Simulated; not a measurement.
# NaSn2As2, LDA with spin-orbit coupling: a self-consistent calculation at fixed positions

Program: an electronic-structure code (development build), plane waves with its own PAW datasets. The cell is strained, with displaced atoms. It was generated, and needn't be a real material.

## Input

Lengths are in Å, energies in eV and positions fractional. Keys for the starting density, mixing and convergence are left out.

```yaml
crystal:
  lattice:
    - [3.987325, -0.000835, 0.008199]
    - [-1.994386, 3.452595, 0.001258]
    - [-1.975087, 1.165337, 9.134014]
  atoms:
    - { symbol: Na, position: [0.946884, 0.95202, 0.981847] }
    - { symbol: Sn, position: [0.2647, 0.804685, 0.635751] }
    - { symbol: Sn, position: [0.771189, 0.226428, 0.371369] }
    - { symbol: As, position: [0.385613, 0.511372, 0.245977] }
    - { symbol: As, position: [0.540648, 0.427991, 0.787113] }
kpoints:
  mp_grid: { grid: [5, 5, 2], shift: [0.0, 0.0, 0.0] }
magnetization:
  noncollinear: true
  spin_orbit: true
scf:
  occupations: { method: fermi_dirac }
hamiltonian:
  pseudopotentials: { kind: paw_fr }
  xc: lda
basis:
  ecutwfc: 420
```

## Result

- Free energy: -22777.3616 eV per cell, -4555.4723 eV per atom (its zero depends on the PAW datasets)
- Energy extrapolated to zero smearing: -22777.3362 eV per cell
- Valence electrons: 67
- k-points at the start of the run: 26
- Spin: spinor wavefunctions, with every site's spin moment under 0.01 μB

Electrons near each atom are the smooth valence density's integral over a sphere (radii in Å: Na 1.40, Sn 1.40, As 1.40). The spheres may overlap, only waves up to 11 Å⁻¹ are summed, and the values aren't ionic charges.

| Atom | Electrons |
|---|---|
| Na 1 | 8.29 |
| Sn 2 | 12.33 |
| Sn 3 | 12.42 |
| As 4 | 14.24 |
| As 5 | 14.20 |

Long-wave Fourier components of the smooth valence density, as the integral over the cell of the density times exp(-iG·r), in electrons:

| h k l | d, Å | Re | Im |
|---|---|---|---|
| 0 0 1 | 9.136 | -5.40 | 1.01 |
| 0 0 2 | 4.568 | -18.0 | 6.78 |
| 1 0 0 | 3.427 | -11.9 | -2.21 |
| 1 -1 -1 | 3.426 | 2.55 | -2.37 |
| 0 1 0 | 3.424 | -9.73 | -2.37 |
| 1 -1 0 | 3.350 | 5.64 | 1.13 |
| 0 1 1 | 3.350 | -6.40 | 4.88 |
| 1 0 -1 | 3.344 | 0.59 | 5.14 |
| 1 0 1 | 3.089 | 6.18 | -0.20 |
| 1 -1 -2 | 3.082 | -5.23 | -5.64 |
| 0 1 -1 | 3.079 | 8.18 | -1.70 |
| 0 0 3 | 3.045 | 11.9 | 3.72 |
| 0 1 2 | 2.925 | 40.4 | 0.84 |
| 1 -1 1 | 2.925 | 35.2 | -0.47 |

This state isn't known to be the ground state.
